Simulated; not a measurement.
# RbO2La, PBE: a self-consistent calculation at fixed positions

Program: an electronic-structure code (development build), plane waves with its own PAW datasets. The cell is a known structure type with other elements put in, then strained and with its atoms displaced. It was generated, and needn't be a real material.

## Input

Lengths are in Å, energies in eV and positions fractional. Keys for the starting density, mixing and convergence are left out.

```yaml
crystal:
  lattice:
    - [3.587978, -0.011443, -0.046966]
    - [-1.803899, 3.124745, -0.023894]
    - [-1.884567, 0.943738, 6.632482]
  atoms:
    - { symbol: Rb, position: [0.013971, 0.01819, 0.030752] }
    - { symbol: O, position: [0.252903, 0.878636, 0.680786] }
    - { symbol: O, position: [0.845623, 0.22551, 0.351412] }
    - { symbol: La, position: [0.552503, 0.496105, 0.487162] }
kpoints:
  mp_grid: { grid: [6, 6, 3], shift: [0.5, 0.0, 0.5] }
magnetization:
  spin_polarized: false
scf:
  occupations: { method: gaussian, width: 0.014 }
  lower_state_search: "off"
hamiltonian:
  pseudopotentials: { kind: paw }
  xc: pbe
basis:
  ecutwfc: 420
```

## Result

- Free energy: -10656.5569 eV per cell, -2664.1392 eV per atom (its zero depends on the PAW datasets)
- Energy extrapolated to zero smearing: -10656.5569 eV per cell
- Valence electrons: 32
- k-points at the start of the run: 54
- Spin: not polarised

Electrons near each atom are the smooth valence density's integral over a sphere (radii in Å: Rb 1.40, O 0.95, La 1.40). The spheres may overlap, only waves up to 11 Å⁻¹ are summed, and the values aren't ionic charges.

| Atom | Electrons |
|---|---|
| Rb 1 | 7.50 |
| O 2 | 5.65 |
| O 3 | 5.77 |
| La 4 | 8.62 |

Long-wave Fourier components of the smooth valence density, as the integral over the cell of the density times exp(-iG·r), in electrons:

| h k l | d, Å | Re | Im |
|---|---|---|---|
| 0 0 1 | 6.621 | -7.39 | -1.44 |
| 0 0 2 | 3.310 | 4.37 | 0.01 |
| 0 1 0 | 3.095 | 4.13 | -2.01 |
| 1 -1 -1 | 3.084 | -1.87 | 2.50 |
| 1 0 0 | 3.045 | 2.80 | 0.20 |
| 1 0 -1 | 2.992 | -0.83 | 0.64 |
| 1 -1 0 | 2.969 | 1.35 | -1.41 |
| 0 1 1 | 2.949 | -0.39 | 2.95 |
| 0 1 -1 | 2.678 | 11.3 | -0.93 |
| 1 -1 -2 | 2.650 | 13.9 | 1.52 |
| 1 0 1 | 2.586 | 11.4 | -3.94 |
| 1 0 -2 | 2.490 | 5.96 | 1.68 |
| 1 -1 1 | 2.444 | 7.74 | -0.39 |
| 0 1 2 | 2.417 | 3.64 | -4.04 |

This state isn't known to be the ground state.
